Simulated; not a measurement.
# F6KAgCs2, r2SCAN: a self-consistent calculation at fixed positions

Program: an electronic-structure code (development build), plane waves with its own PAW datasets. The cell is strained, with displaced atoms. It was generated, and needn't be a real material.

## Input

Lengths are in Å, energies in eV and positions fractional. Keys for the starting density, mixing and convergence are left out.

```yaml
crystal:
  lattice:
    - [0.139303, 4.694233, 4.671134]
    - [4.723944, 0.115675, 4.694762]
    - [4.636686, 4.630603, 0.202934]
  atoms:
    - { symbol: F, position: [0.767283, 0.233892, 0.227898] }
    - { symbol: F, position: [0.21704, 0.778913, 0.237437] }
    - { symbol: F, position: [0.237766, 0.762196, 0.768045] }
    - { symbol: F, position: [0.773623, 0.227289, 0.771634] }
    - { symbol: F, position: [0.226315, 0.227152, 0.770162] }
    - { symbol: F, position: [0.765849, 0.774549, 0.220485] }
    - { symbol: K, position: [0.498875, 0.494049, 0.505497] }
    - { symbol: Ag, position: [0.996652, 0.001126, 0.995002] }
    - { symbol: Cs, position: [0.247849, 0.263282, 0.246041] }
    - { symbol: Cs, position: [0.743699, 0.743726, 0.754156] }
kpoints:
  mp_grid: { grid: [4, 4, 4], shift: [0.5, 0.0, 0.0] }
magnetization:
  spin_polarized: false
scf:
  occupations: { method: fermi_dirac, width: 0.0523 }
  lower_state_search: "off"
hamiltonian:
  pseudopotentials: { kind: paw }
  xc: r2scan
basis:
  ecutwfc: 500
```

## Result

- Free energy: -25382.4051 eV per cell, -2538.2405 eV per atom (its zero depends on the PAW datasets)
- Energy extrapolated to zero smearing: -25382.3467 eV per cell
- Valence electrons: 88
- k-points at the start of the run: 32
- Spin: not polarised

Electrons near each atom are the smooth valence density's integral over a sphere (radii in Å: F 0.96, K 1.40, Ag 1.40, Cs 1.40). The spheres may overlap, only waves up to 11 Å⁻¹ are summed, and the values aren't ionic charges.

| Atom | Electrons |
|---|---|
| F 1 | 6.68 |
| F 2 | 6.67 |
| F 3 | 6.68 |
| F 4 | 6.68 |
| F 5 | 6.68 |
| F 6 | 6.67 |
| K 7 | 7.93 |
| Ag 8 | 18.03 |
| Cs 9 | 6.68 |
| Cs 10 | 6.68 |

Long-wave Fourier components of the smooth valence density, as the integral over the cell of the density times exp(-iG·r), in electrons:

| h k l | d, Å | Re | Im |
|---|---|---|---|
| 1 1 1 | 5.486 | 14.4 | 0.71 |
| 0 1 0 | 5.306 | 13.5 | -0.39 |
| 1 0 0 | 5.270 | 14.0 | 0.36 |
| 0 0 1 | 5.172 | 14.3 | 0.77 |
| 0 1 1 | 4.606 | 24.4 | 0.01 |
| 1 0 1 | 4.602 | 24.7 | 0.98 |
| 1 1 0 | 4.575 | 24.7 | 0.30 |
| 1 2 1 | 3.328 | 15.0 | -0.53 |
| 2 1 1 | 3.309 | 15.2 | 0.17 |
| 1 1 2 | 3.272 | 14.6 | 2.08 |
| 1 -1 0 | 3.240 | 14.7 | 0.67 |
| 0 1 -1 | 3.183 | 14.5 | 0.02 |
| 1 0 -1 | 3.169 | 14.1 | 1.29 |
| 2 2 1 | 2.833 | 5.15 | 0.16 |

This state isn't known to be the ground state.
